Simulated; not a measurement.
# Zn8Lu4, a composed functional: a self-consistent calculation at fixed positions

Program: an electronic-structure code (development build), plane waves with its own PAW datasets. The cell is a known structure type with other elements put in, at an estimated volume. It was generated, and needn't be a real material.

## Input

Lengths are in Å, energies in eV and positions fractional. Keys for the starting density, mixing and convergence are left out.

```yaml
crystal:
  lattice:
    - [2.749971, 4.763087, 0.0]
    - [-2.749971, 4.763087, 0.0]
    - [0.0, 0.0, 8.916772]
  atoms:
    - { symbol: Zn, position: [0.0, 0.0, 0.0] }
    - { symbol: Zn, position: [0.0, 0.0, 0.5] }
    - { symbol: Zn, position: [0.833, 0.833, 0.25] }
    - { symbol: Zn, position: [0.167, 0.666, 0.75] }
    - { symbol: Zn, position: [0.334, 0.833, 0.25] }
    - { symbol: Zn, position: [0.167, 0.167, 0.75] }
    - { symbol: Zn, position: [0.833, 0.334, 0.25] }
    - { symbol: Zn, position: [0.666, 0.167, 0.75] }
    - { symbol: Lu, position: [0.3333, 0.3334, 0.063] }
    - { symbol: Lu, position: [0.6666, 0.6667, 0.563] }
    - { symbol: Lu, position: [0.3333, 0.3334, 0.437] }
    - { symbol: Lu, position: [0.6667, 0.6667, 0.937] }
kpoints:
  mp_grid: { grid: [4, 4, 2], shift: [0.0, 0.0, 0.5] }
magnetization:
  spin_polarized: false
scf:
  occupations: { method: gaussian, width: 0.0657 }
  lower_state_search: "off"
hamiltonian:
  pseudopotentials: { kind: paw }
  xc: { exchange: b88, correlation: pbe }
basis:
  ecutwfc: 420
```

## Result

- Free energy: -85697.5289 eV per cell, -7141.4607 eV per atom (its zero depends on the PAW datasets)
- Energy extrapolated to zero smearing: -85697.5118 eV per cell
- Valence electrons: 196
- k-points at the start of the run: 10
- Spin: not polarised

Electrons near each atom are the smooth valence density's integral over a sphere (radii in Å: Zn 1.40, Lu 1.40). The spheres may overlap, only waves up to 11 Å⁻¹ are summed, and the values aren't ionic charges.

| Atom | Electrons |
|---|---|
| Zn 1 | 11.31 |
| Zn 2 | 11.31 |
| Zn 3 | 11.31 |
| Zn 4 | 11.31 |
| Zn 5 | 11.31 |
| Zn 6 | 11.31 |
| Zn 7 | 11.31 |
| Zn 8 | 11.31 |
| Lu 9 | 22.82 |
| Lu 10 | 22.82 |
| Lu 11 | 22.82 |
| Lu 12 | 22.82 |

Long-wave Fourier components of the smooth valence density, as the integral over the cell of the density times exp(-iG·r), in electrons:

| h k l | d, Å | Re | Im |
|---|---|---|---|
| 0 1 0 | 4.763 | -11.4 | 0.01 |
| 1 1 0 | 4.763 | -11.4 | 0.01 |
| 1 0 0 | 4.763 | -11.4 | -0.01 |
| 0 0 2 | 4.458 | 17.5 | 0.00 |
| 0 1 1 | 4.201 | -9.70 | 0.01 |
| 0 1 -1 | 4.201 | 9.70 | -0.01 |
| 1 1 1 | 4.201 | 9.70 | 0.00 |
| 1 1 -1 | 4.201 | -9.72 | 0.01 |
| 1 0 1 | 4.201 | -9.70 | 0.00 |
| 1 0 -1 | 4.201 | 9.72 | 0.01 |
| 0 1 2 | 3.255 | -16.1 | 0.01 |
| 0 1 -2 | 3.255 | -16.1 | 0.01 |
| 1 0 2 | 3.255 | -16.1 | 0.00 |
| 1 0 -2 | 3.255 | -16.1 | -0.01 |

This state isn't known to be the ground state.
